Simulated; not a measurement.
# BaIn2, a composed functional: a self-consistent calculation at fixed positions

Program: an electronic-structure code (development build), plane waves with its own PAW datasets. The cell is a known structure type with other elements put in, at an estimated volume. It was generated, and needn't be a real material.

## Input

Lengths are in Å, energies in eV and positions fractional. Keys for the starting density, mixing and convergence are left out.

```yaml
crystal:
  lattice:
    - [0.0, 3.551093, 3.551093]
    - [3.551093, 0.0, 3.551093]
    - [3.551093, 3.551093, 0.0]
  atoms:
    - { symbol: Ba, position: [0.0, 0.0, 0.0] }
    - { symbol: In, position: [0.25, 0.25, 0.25] }
    - { symbol: In, position: [0.75, 0.75, 0.75] }
kpoints:
  mp_grid: { grid: [5, 5, 5], shift: [0.0, 0.0, 0.0] }
magnetization:
  spin_polarized: false
scf:
  occupations: { method: fermi_dirac }
  lower_state_search: "off"
hamiltonian:
  pseudopotentials: { kind: paw }
  xc: { exchange: r2scan, correlation: pbesol }
basis:
  ecutwfc: 500
```

## Result

- Free energy: -17214.9122 eV per cell, -5738.3041 eV per atom (its zero depends on the PAW datasets)
- Energy extrapolated to zero smearing: -17214.8753 eV per cell
- Valence electrons: 36
- k-points at the start of the run: 10
- Spin: not polarised

Electrons near each atom are the smooth valence density's integral over a sphere (radii in Å: Ba 1.40, In 1.40). The spheres may overlap, only waves up to 11 Å⁻¹ are summed, and the values aren't ionic charges.

| Atom | Electrons |
|---|---|
| Ba 1 | 7.64 |
| In 2 | 11.51 |
| In 3 | 11.51 |

Long-wave Fourier components of the smooth valence density, as its integral over the cell times exp(-iG·r), in electrons:

| h k l | d, Å | Re | Im |
|---|---|---|---|
| 0 0 1 | 4.100 | 5.32 | 0.00 |
| 0 1 0 | 4.100 | 5.32 | 0.00 |
| 1 0 0 | 4.100 | 5.32 | 0.00 |
| 1 1 1 | 4.100 | 5.32 | 0.00 |
| 0 1 1 | 3.551 | -12.7 | 0.00 |
| 1 0 1 | 3.551 | -12.7 | 0.00 |
| 1 1 0 | 3.551 | -12.7 | 0.00 |
| 0 1 -1 | 2.511 | 14.9 | 0.00 |
| 1 0 -1 | 2.511 | 14.9 | 0.00 |
| 1 1 2 | 2.511 | 14.9 | 0.00 |
| 1 2 1 | 2.511 | 14.9 | 0.00 |
| 1 -1 0 | 2.511 | 14.9 | 0.00 |
| 2 1 1 | 2.511 | 14.9 | 0.00 |
| 0 1 2 | 2.141 | 1.29 | 0.00 |

This state isn't known to be the ground state.
